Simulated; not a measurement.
# VTe, PBE: a self-consistent calculation at fixed positions

Program: an electronic-structure code (development build), plane waves with its own PAW datasets. The cell is a known structure type with other elements put in, at an estimated volume. It was generated, and needn't be a real material.

## Input

Lengths are in Å, energies in eV and positions fractional. Keys for the starting density, mixing and convergence are left out.

```yaml
crystal:
  lattice:
    - [0.0, 2.97822606, 2.97822606]
    - [2.97822606, 0.0, 2.97822606]
    - [2.97822606, 2.97822606, 0.0]
  atoms:
    - { symbol: V, position: [0.0, 0.0, 0.0], spin: 2.0 }
    - { symbol: Te, position: [0.5, 0.5, 0.5] }
kpoints:
  mp_grid: { grid: [5, 5, 5], shift: [0.0, 0.0, 0.0] }
magnetization:
  spin_polarized: true
scf:
  occupations: { method: fermi_dirac, width: 0.0157 }
hamiltonian:
  pseudopotentials: { kind: paw }
  xc: pbe
basis:
  ecutwfc: 420
```

## Result

- Free energy: -9892.2161 eV per cell, -4946.1080 eV per atom (its zero depends on the PAW datasets)
- Energy extrapolated to zero smearing: -9892.2155 eV per cell
- Valence electrons: 29
- k-points at the start of the run: 10
- Spin: collinear
- Total spin moment of the cell: about 3.0 μB

Electrons near each atom are the smooth valence density's integral over a sphere (radii in Å: V 1.40, Te 1.40). The spheres may overlap, only waves up to 11 Å⁻¹ are summed, and the values aren't ionic charges. The spin moments are the program's own, from other spheres that don't overlap.

| Atom | Electrons | Spin moment, μB |
|---|---|---|
| V 1 | 11.72 | 2.76 |
| Te 2 | 14.15 | -0.11 |

Long-wave Fourier components of the smooth valence density, as the integral over the cell of the density times exp(-iG·r), in electrons:

| h k l | d, Å | Re | Im |
|---|---|---|---|
| 0 0 1 | 3.439 | -1.39 | 0.00 |
| 0 1 0 | 3.439 | -1.39 | 0.00 |
| 1 0 0 | 3.439 | -1.39 | 0.00 |
| 1 1 1 | 3.439 | -1.39 | 0.00 |
| 0 1 1 | 2.978 | 17.6 | 0.00 |
| 1 0 1 | 2.978 | 17.6 | 0.00 |
| 1 1 0 | 2.978 | 17.6 | 0.00 |
| 1 2 1 | 2.106 | 12.6 | 0.00 |
| 2 1 1 | 2.106 | 12.6 | 0.00 |
| 0 1 -1 | 2.106 | 12.6 | 0.00 |
| 1 0 -1 | 2.106 | 12.6 | 0.00 |
| 1 1 2 | 2.106 | 12.6 | 0.00 |
| 1 -1 0 | 2.106 | 12.6 | 0.00 |
| 0 0 2 | 1.720 | 9.60 | 0.00 |

This state isn't known to be the ground state.
